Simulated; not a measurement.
# Bi2O2I2, Hartree-Fock: a self-consistent calculation at fixed positions

Program: an electronic-structure code (development build), plane waves with its own PAW datasets. The cell is strained, with displaced atoms. It was generated, and needn't be a real material.

## Input

Lengths are in Å, energies in eV and positions fractional. Keys for the starting density, mixing and convergence are left out.

```yaml
crystal:
  lattice:
    - [3.880161, 0.055941, 0.104409]
    - [0.055941, 3.918518, 0.01955]
    - [0.239184, 0.044787, 9.326447]
  atoms:
    - { symbol: Bi, position: [0.031404, 0.493052, 0.136896] }
    - { symbol: Bi, position: [0.458388, 0.980962, 0.863324] }
    - { symbol: O, position: [0.017309, 0.035115, 0.997113] }
    - { symbol: O, position: [0.47409, 0.52118, 0.98396] }
    - { symbol: I, position: [0.003583, 0.538757, 0.679258] }
    - { symbol: I, position: [0.550081, 0.027184, 0.323883] }
kpoints:
  mp_grid: { grid: [3, 3, 1], shift: [0, 0, 0] }
magnetization:
  spin_polarized: false
scf:
  occupations: { method: fermi_dirac }
hamiltonian:
  pseudopotentials: { kind: paw }
  xc: hf
basis:
  ecutwfc: 420
```

## Result

The hybrid ran on the mesh above. Its free energy and density were then corrected to a 5×5×2 mesh, by adding the change that a PBE run showed between the two meshes.

- Free energy: -40538.3458 eV per cell, -6756.3910 eV per atom (its zero depends on the PAW datasets)
- Valence electrons: 76
- k-points at the start of the run: 5
- Spin: not polarised

Electrons near each atom are the smooth valence density's integral over a sphere (radii in Å: Bi 1.40, O 0.95, I 1.40). The spheres may overlap, only waves up to 11 Å⁻¹ are summed, and the values aren't ionic charges.

| Atom | Electrons |
|---|---|
| Bi 1 | 12.48 |
| Bi 2 | 12.67 |
| O 3 | 5.86 |
| O 4 | 5.86 |
| I 5 | 15.22 |
| I 6 | 15.19 |

Long-wave Fourier components of the smooth valence density, as its integral over the cell times exp(-iG·r), in electrons:

| h k l | d, Å | Re | Im |
|---|---|---|---|
| 0 0 1 | 9.316 | 15.5 | 0.90 |
| 0 0 2 | 4.658 | -9.02 | 1.62 |
| 0 1 0 | 3.917 | 0.06 | 1.15 |
| 1 0 0 | 3.875 | 0.76 | -2.23 |
| 1 0 1 | 3.646 | 4.09 | 0.97 |
| 0 1 1 | 3.622 | -5.79 | -7.43 |
| 0 1 -1 | 3.600 | 5.12 | 6.76 |
| 1 0 -1 | 3.513 | -3.86 | -11.8 |
| 0 0 3 | 3.106 | 15.8 | 1.11 |
| 1 0 2 | 3.059 | -2.60 | -34.4 |
| 0 1 2 | 3.011 | 2.26 | 29.3 |
| 0 1 -2 | 2.985 | -1.81 | -31.0 |
| 1 0 -2 | 2.905 | 1.51 | 27.9 |
| 1 1 0 | 2.795 | -22.8 | 4.13 |

This state isn't known to be the ground state.
